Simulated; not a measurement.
# K2NaAlF6, r2SCAN: a self-consistent calculation at fixed positions

Program: an electronic-structure code (development build), plane waves with its own PAW datasets. The cell is strained, with displaced atoms. It was generated, and needn't be a real material.

## Input

Lengths are in Å, energies in eV and positions fractional. Keys for the starting density, mixing and convergence are left out.

```yaml
crystal:
  lattice:
    - [0.007773, 4.038093, 4.054171]
    - [4.055195, 0.007818, 4.054126]
    - [4.023757, 4.00661, 0.039256]
  atoms:
    - { symbol: K, position: [0.239784, 0.25149, 0.256882] }
    - { symbol: K, position: [0.754457, 0.763911, 0.722229] }
    - { symbol: Na, position: [0.531094, 0.489698, 0.506823] }
    - { symbol: Al, position: [0.014639, 0.004434, 0.033459] }
    - { symbol: F, position: [0.747705, 0.244018, 0.192672] }
    - { symbol: F, position: [0.23137, 0.77938, 0.20664] }
    - { symbol: F, position: [0.242523, 0.794061, 0.770065] }
    - { symbol: F, position: [0.780912, 0.199828, 0.759743] }
    - { symbol: F, position: [0.22246, 0.249015, 0.743394] }
    - { symbol: F, position: [0.818458, 0.76441, 0.195692] }
kpoints:
  mp_grid: { grid: [4, 4, 4], shift: [0.0, 0.0, 0.0] }
magnetization:
  spin_polarized: false
scf:
  occupations: { method: tetrahedron }
  lower_state_search: "off"
hamiltonian:
  pseudopotentials: { kind: paw }
  xc: r2scan
basis:
  ecutwfc: 500
```

## Result

- Free energy: -9988.3634 eV per cell, -998.8363 eV per atom (its zero depends on the PAW datasets)
- Valence electrons: 72
- k-points at the start of the run: 36
- Spin: not polarised

Electrons near each atom are the smooth valence density's integral over a sphere (radii in Å: K 1.40, Na 1.40, Al 1.40, F 0.96). The spheres may overlap, only waves up to 11 Å⁻¹ are summed, and the values aren't ionic charges.

| Atom | Electrons |
|---|---|
| K 1 | 7.85 |
| K 2 | 7.84 |
| Na 3 | 8.58 |
| Al 4 | 5.49 |
| F 5 | 6.84 |
| F 6 | 6.87 |
| F 7 | 6.79 |
| F 8 | 6.77 |
| F 9 | 6.79 |
| F 10 | 6.81 |

Long-wave Fourier components of the smooth valence density, as the integral over the cell of the density times exp(-iG·r), in electrons:

| h k l | d, Å | Re | Im |
|---|---|---|---|
| 1 1 1 | 4.674 | 2.31 | 1.43 |
| 1 0 0 | 4.662 | 0.38 | 0.83 |
| 0 1 0 | 4.662 | -0.03 | -0.61 |
| 0 0 1 | 4.614 | -0.80 | 1.10 |
| 0 1 1 | 4.035 | 8.87 | 3.74 |
| 1 1 0 | 4.034 | 8.97 | 0.55 |
| 1 0 1 | 4.018 | 8.15 | -1.32 |
| 1 2 1 | 2.867 | 7.21 | 2.25 |
| 2 1 1 | 2.861 | 6.18 | -1.39 |
| 1 -1 0 | 2.856 | 6.22 | -2.56 |
| 1 0 -1 | 2.839 | 7.29 | 1.01 |
| 1 1 2 | 2.839 | 7.79 | -2.12 |
| 0 1 -1 | 2.833 | 6.48 | 0.05 |
| 2 2 1 | 2.444 | -5.58 | 2.17 |

This state isn't known to be the ground state.
